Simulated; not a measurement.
# Ni2H2Er, r2SCAN: a self-consistent calculation at fixed positions

Program: an electronic-structure code (development build), plane waves with its own PAW datasets. The cell is a known structure type with other elements put in, at an estimated volume. It was generated, and needn't be a real material.

## Input

Lengths are in Å, energies in eV and positions fractional. Keys for the starting density, mixing and convergence are left out.

```yaml
crystal:
  lattice:
    - [3.746457, 0.0, 0.0]
    - [-1.873228, 3.244528, 0.0]
    - [0.0, 0.0, 3.824871]
  atoms:
    - { symbol: Ni, position: [0.3333, 0.6667, 0.5] }
    - { symbol: Ni, position: [0.6666, 0.3333, 0.5] }
    - { symbol: H, position: [0.6667, 0.3333, 0.0] }
    - { symbol: H, position: [0.3334, 0.6667, 0.0] }
    - { symbol: Er, position: [0.0, 0.0, 0.0] }
kpoints:
  mp_grid: { grid: [6, 6, 5], shift: [0.0, 0.0, 0.5] }
magnetization:
  spin_polarized: false
scf:
  occupations: { method: fermi_dirac }
  lower_state_search: "off"
hamiltonian:
  pseudopotentials: { kind: paw }
  xc: r2scan
basis:
  ecutwfc: 500
```

## Result

- Free energy: -23819.7389 eV per cell, -4763.9478 eV per atom (its zero depends on the PAW datasets)
- Energy extrapolated to zero smearing: -23819.5307 eV per cell
- Valence electrons: 60
- k-points at the start of the run: 39
- Spin: not polarised

Electrons near each atom are the smooth valence density's integral over a sphere (radii in Å: Ni 1.38, H 0.66, Er 1.40). The spheres may overlap, only waves up to 11 Å⁻¹ are summed, and the values aren't ionic charges.

| Atom | Electrons |
|---|---|
| Ni 1 | 18.25 |
| Ni 2 | 18.25 |
| H 3 | 0.71 |
| H 4 | 0.71 |
| Er 5 | 20.19 |

Long-wave Fourier components of the smooth valence density, as its integral over the cell times exp(-iG·r), in electrons:

| h k l | d, Å | Re | Im |
|---|---|---|---|
| 0 0 1 | 3.825 | -11.9 | 0.00 |
| 0 1 0 | 3.244 | 0.43 | 0.00 |
| 1 0 0 | 3.244 | 0.42 | 0.00 |
| 1 -1 0 | 3.244 | 0.42 | 0.00 |
| 0 1 1 | 2.474 | 24.2 | 0.00 |
| 0 1 -1 | 2.474 | 24.2 | 0.00 |
| 1 0 1 | 2.474 | 24.2 | 0.00 |
| 1 0 -1 | 2.474 | 24.2 | 0.00 |
| 1 -1 1 | 2.474 | 24.2 | 0.00 |
| 1 -1 -1 | 2.474 | 24.2 | 0.00 |
| 0 0 2 | 1.912 | 30.7 | 0.00 |
| 1 -2 0 | 1.873 | 30.0 | 0.01 |
| 1 1 0 | 1.873 | 30.0 | 0.01 |
| 2 -1 0 | 1.873 | 30.0 | 0.01 |

A later search on this cell and these settings reached a state 11 meV per atom lower, so the state above isn't the ground state.
